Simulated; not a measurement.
# O2NaTl, a composed functional: a self-consistent calculation at fixed positions

Program: an electronic-structure code (development build), plane waves with its own PAW datasets. The cell is strained, with displaced atoms. It was generated, and needn't be a real material.

## Input

Lengths are in Å, energies in eV and positions fractional. Keys for the starting density, mixing and convergence are left out.

```yaml
crystal:
  lattice:
    - [1.625393, 2.831507, 0.007074]
    - [-1.636973, 2.838193, 0.006534]
    - [0.004746, -1.877001, 5.368783]
  atoms:
    - { symbol: O, position: [0.193668, 0.357298, 0.762835] }
    - { symbol: O, position: [0.697303, 0.791295, 0.256548] }
    - { symbol: Na, position: [0.647003, 0.360807, 0.561899] }
    - { symbol: Tl, position: [0.024434, 0.895307, 0.028932] }
kpoints:
  mp_grid: { grid: [6, 6, 4], shift: [0.0, 0.0, 0.0] }
magnetization:
  spin_polarized: false
scf:
  occupations: { method: gaussian, width: 0.1282 }
  lower_state_search: "off"
hamiltonian:
  pseudopotentials: { kind: paw }
  xc: { exchange: r2scan, correlation: pbe }
basis:
  ecutwfc: 500
```

## Result

- Free energy: -14080.4607 eV per cell, -3520.1152 eV per atom (its zero depends on the PAW datasets)
- Energy extrapolated to zero smearing: -14080.4607 eV per cell
- Valence electrons: 34
- k-points at the start of the run: 76
- Spin: not polarised

Electrons near each atom are the smooth valence density's integral over a sphere (radii in Å: O 0.95, Na 1.40, Tl 1.40). The spheres may overlap, only waves up to 11 Å⁻¹ are summed, and the values aren't ionic charges.

| Atom | Electrons |
|---|---|
| O 1 | 5.79 |
| O 2 | 5.71 |
| Na 3 | 9.15 |
| Tl 4 | 11.66 |

Long-wave Fourier components of the smooth valence density, as the integral over the cell of the density times exp(-iG·r), in electrons:

| h k l | d, Å | Re | Im |
|---|---|---|---|
| 0 0 1 | 5.373 | 2.94 | 1.19 |
| 0 1 0 | 2.791 | -0.70 | -0.38 |
| 1 1 -1 | 2.790 | 0.38 | 1.76 |
| 1 0 0 | 2.782 | 2.49 | 4.25 |
| 0 0 2 | 2.687 | 1.91 | -5.61 |
| 1 1 0 | 2.678 | 3.50 | 3.65 |
| 0 1 -1 | 2.671 | -1.55 | 13.8 |
| 1 0 -1 | 2.662 | 3.81 | -6.34 |
| 0 1 1 | 2.320 | 15.9 | 1.46 |
| 1 0 1 | 2.315 | 13.3 | -5.31 |
| 1 1 -2 | 2.313 | 14.9 | 7.76 |
| 1 1 1 | 2.134 | -2.24 | 3.98 |
| 0 1 -2 | 2.126 | 3.80 | -2.20 |
| 1 0 -2 | 2.121 | -1.53 | 1.63 |

This state isn't known to be the ground state.
